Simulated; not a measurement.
# Cl4Os, B3LYP: a self-consistent calculation at fixed positions

Program: an electronic-structure code (development build), plane waves with its own PAW datasets. The cell is strained, with displaced atoms. It was generated, and needn't be a real material.

## Input

Lengths are in Å, energies in eV and positions fractional. Keys for the starting density, mixing and convergence are left out.

```yaml
crystal:
  lattice:
    - [4.039172, 4.208434, -0.014733]
    - [4.016575, -4.186915, -0.013027]
    - [0.012464, 0.000729, -3.648957]
  atoms:
    - { symbol: Cl, position: [0.203291, 0.817652, 0.496815] }
    - { symbol: Cl, position: [0.788253, 0.206409, 0.456815] }
    - { symbol: Os, position: [0.011966, 0.997204, 0.953246] }
    - { symbol: Cl, position: [0.289425, 0.264228, 0.004703] }
    - { symbol: Cl, position: [0.684943, 0.764742, 0.050081] }
kpoints:
  mp_grid: { grid: [2, 2, 3], shift: [0, 0, 0] }
magnetization:
  spin_polarized: false
scf:
  occupations: { method: fermi_dirac }
hamiltonian:
  pseudopotentials: { kind: paw }
  xc: b3lyp
basis:
  ecutwfc: 420
```

## Result

The hybrid ran on the mesh above. Its free energy and density were then corrected to a 3×3×5 mesh, by adding the change that a BLYP run showed between the two meshes.

- Free energy: -15738.0423 eV per cell, -3147.6085 eV per atom (its zero depends on the PAW datasets)
- Valence electrons: 44
- k-points at the start of the run: 8
- Spin: not polarised

Electrons near each atom are the smooth valence density's integral over a sphere (radii in Å: Cl 1.28, Os 1.40). The spheres may overlap, only waves up to 11 Å⁻¹ are summed, and the values aren't ionic charges.

| Atom | Electrons |
|---|---|
| Cl 1 | 6.26 |
| Cl 2 | 6.17 |
| Os 3 | 14.73 |
| Cl 4 | 6.29 |
| Cl 5 | 6.22 |

Long-wave Fourier components of the smooth valence density, as its integral over the cell times exp(-iG·r), in electrons:

| h k l | d, Å | Re | Im |
|---|---|---|---|
| 1 0 0 | 5.828 | 12.6 | -1.12 |
| 0 1 0 | 5.797 | 17.3 | -0.11 |
| 1 -1 0 | 4.198 | 12.7 | -0.26 |
| 1 1 0 | 4.028 | 11.4 | -1.05 |
| 0 0 1 | 3.649 | 10.0 | 0.36 |
| 1 0 1 | 3.100 | 6.72 | 1.87 |
| 0 1 1 | 3.095 | 6.55 | 2.38 |
| 1 0 -1 | 3.086 | 2.68 | -3.87 |
| 0 1 -1 | 3.082 | 6.30 | -2.16 |
| 2 0 0 | 2.914 | -2.34 | -2.48 |
| 0 2 0 | 2.898 | -2.75 | 2.23 |
| 1 -1 1 | 2.754 | 18.9 | 2.87 |
| 1 -1 -1 | 2.753 | 17.3 | -1.49 |
| 1 1 1 | 2.713 | -3.71 | 2.40 |

This state isn't known to be the ground state.
